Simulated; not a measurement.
# Cs2La2Zn2Te6, a composed functional: a self-consistent calculation at fixed positions

Program: an electronic-structure code (development build), plane waves with its own PAW datasets. The cell is a slab in vacuum. It was generated, and needn't be a real material.

## Input

Lengths are in Å, energies in eV and positions fractional. Keys for the starting density, mixing and convergence are left out.

```yaml
crystal:
  lattice:
    - [8.595685, 0.0, 0.0]
    - [0.407538, 12.182138, 0.0]
    - [0.0, 0.0, 20.99529138]
  atoms:
    - { symbol: Cs, position: [0.5215, 0.735826, 0.40485268] }
    - { symbol: Cs, position: [0.413419, 0.243919, 0.50870209] }
    - { symbol: La, position: [0.888554, 0.998011, 0.56037316] }
    - { symbol: La, position: [0.912305, 0.505314, 0.5785844] }
    - { symbol: Zn, position: [0.01657, 0.769894, 0.45382132] }
    - { symbol: Zn, position: [0.846333, 0.244567, 0.43457396] }
    - { symbol: Te, position: [0.228219, 0.924012, 0.50164592] }
    - { symbol: Te, position: [0.734166, 0.432531, 0.43362059] }
    - { symbol: Te, position: [0.665216, 0.037634, 0.42830808] }
    - { symbol: Te, position: [0.202749, 0.56654, 0.47170098] }
    - { symbol: Te, position: [0.791032, 0.753603, 0.55799572] }
    - { symbol: Te, position: [0.005264, 0.26144, 0.59514732] }
kpoints:
  mp_grid: { grid: [2, 2, 1], shift: [0.0, 0.5, 0.0] }
magnetization:
  spin_polarized: false
scf:
  occupations: { method: fermi_dirac }
  lower_state_search: "off"
hamiltonian:
  pseudopotentials: { kind: paw }
  xc: { exchange: { rpbe: 0.38, pbe: 0.62 }, correlation: pbesol }
efield:
  axis: 3
  dipole_correction: true
  amplitude: -0.264
basis:
  ecutwfc: 420
```

## Result

- Free energy: -72519.8153 eV per cell, -6043.3179 eV per atom (its zero depends on the PAW datasets)
- Energy extrapolated to zero smearing: -72519.7908 eV per cell
- Valence electrons: 160
- k-points at the start of the run: 2
- Spin: not polarised

Electrons near each atom are the smooth valence density's integral over a sphere (radii in Å: Cs 1.40, La 1.40, Zn 1.40, Te 1.40). The spheres may overlap, only waves up to 11 Å⁻¹ are summed, and the values aren't ionic charges.

| Atom | Electrons |
|---|---|
| Cs 1 | 6.68 |
| Cs 2 | 6.68 |
| La 3 | 8.10 |
| La 4 | 8.11 |
| Zn 5 | 10.85 |
| Zn 6 | 10.96 |
| Te 7 | 14.04 |
| Te 8 | 14.11 |
| Te 9 | 14.02 |
| Te 10 | 14.02 |
| Te 11 | 14.15 |
| Te 12 | 14.12 |

Long-wave Fourier components of the smooth valence density, as the integral over the cell of the density times exp(-iG·r), in electrons:

| h k l | d, Å | Re | Im |
|---|---|---|---|
| 0 0 1 | 20.995 | -146 | -4.86 |
| 0 1 0 | 12.182 | 1.23 | 3.66 |
| 0 1 1 | 10.537 | 1.54 | -5.10 |
| 0 1 -1 | 10.537 | -5.14 | -5.45 |
| 0 0 2 | 10.498 | 108 | 10.2 |
| 1 0 0 | 8.591 | 35.0 | 28.4 |
| 0 1 2 | 7.952 | -0.51 | 8.08 |
| 0 1 -2 | 7.952 | 6.90 | 10.5 |
| 1 0 1 | 7.951 | -27.2 | -6.07 |
| 1 0 -1 | 7.951 | -35.6 | -40.1 |
| 1 1 0 | 7.134 | 4.35 | -1.61 |
| 0 0 3 | 6.998 | -58.9 | -15.7 |
| 1 -1 0 | 6.913 | -19.7 | 2.12 |
| 1 1 1 | 6.755 | 1.94 | -14.0 |

This state isn't known to be the ground state.
